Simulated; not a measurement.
# Ca2C2O6, a composed functional: a self-consistent calculation at fixed positions

Program: an electronic-structure code (development build), plane waves with its own PAW datasets. The cell matches entry 9009667 of the Crystallography Open Database, at 1.018 times its volume per atom.

## Input

Lengths are in Å, energies in eV and positions fractional. Keys for the starting density, mixing and convergence are left out.

```yaml
crystal:
  lattice:
    - [5.021402, 0.0, 0.0]
    - [-2.510701, 4.348669, 0.0]
    - [-2.510701, 1.449556, 5.723985]
  atoms:
    - { symbol: Ca, position: [0.0, 0.0, 0.0] }
    - { symbol: Ca, position: [0.5, 0.5, 0.5] }
    - { symbol: C, position: [0.25, 0.75, 0.75] }
    - { symbol: C, position: [0.75, 0.25, 0.25] }
    - { symbol: O, position: [0.495, 0.75, 0.75] }
    - { symbol: O, position: [0.25, 0.995, 0.75] }
    - { symbol: O, position: [0.005, 0.505, 0.75] }
    - { symbol: O, position: [0.505, 0.25, 0.25] }
    - { symbol: O, position: [0.75, 0.005, 0.25] }
    - { symbol: O, position: [0.995, 0.495, 0.25] }
kpoints:
  mp_grid: { grid: [4, 4, 3], shift: [0.5, 0.5, 0.0] }
magnetization:
  spin_polarized: false
scf:
  occupations: { method: fermi_dirac, width: 0.0771 }
  lower_state_search: "off"
hamiltonian:
  pseudopotentials: { kind: paw }
  xc:
    exchange: { pbe: { weight: 1.0, kappa: 0.455, mu: 0.2365 } }
    correlation: pbe
basis:
  ecutwfc: 420
```

## Result

- Free energy: -7534.2785 eV per cell, -753.4278 eV per atom (its zero depends on the PAW datasets)
- Energy extrapolated to zero smearing: -7534.2785 eV per cell
- Valence electrons: 64
- k-points at the start of the run: 16
- Spin: not polarised

Electrons near each atom are the smooth valence density's integral over a sphere (radii in Å: Ca 1.40, C 1.06, O 0.95). The spheres may overlap, only waves up to 11 Å⁻¹ are summed, and the values aren't ionic charges.

| Atom | Electrons |
|---|---|
| Ca 1 | 8.47 |
| Ca 2 | 8.47 |
| C 3 | 6.70 |
| C 4 | 6.70 |
| O 5 | 6.06 |
| O 6 | 6.06 |
| O 7 | 6.06 |
| O 8 | 6.06 |
| O 9 | 6.06 |
| O 10 | 6.06 |

Long-wave Fourier components of the smooth valence density, as its integral over the cell times exp(-iG·r), in electrons:

| h k l | d, Å | Re | Im |
|---|---|---|---|
| 1 0 -1 | 3.879 | -2.41 | 0.00 |
| 1 -1 0 | 3.879 | -2.41 | 0.00 |
| 0 1 1 | 3.879 | -2.41 | 0.00 |
| 0 1 -1 | 3.055 | 25.1 | 0.00 |
| 1 0 1 | 3.055 | 25.1 | 0.00 |
| 1 -1 -2 | 3.055 | 25.1 | 0.00 |
| 0 0 2 | 2.862 | -19.4 | 0.00 |
| 2 -1 -1 | 2.511 | 5.27 | 0.00 |
| 1 1 0 | 2.511 | 5.27 | 0.00 |
| 1 -2 -1 | 2.511 | 5.27 | 0.00 |
| 2 -1 0 | 2.299 | -14.1 | 0.00 |
| 2 -1 -2 | 2.299 | 14.1 | 0.00 |
| 1 1 1 | 2.299 | 14.1 | 0.00 |
| 1 1 -1 | 2.299 | -14.1 | 0.00 |

This state isn't known to be the ground state.
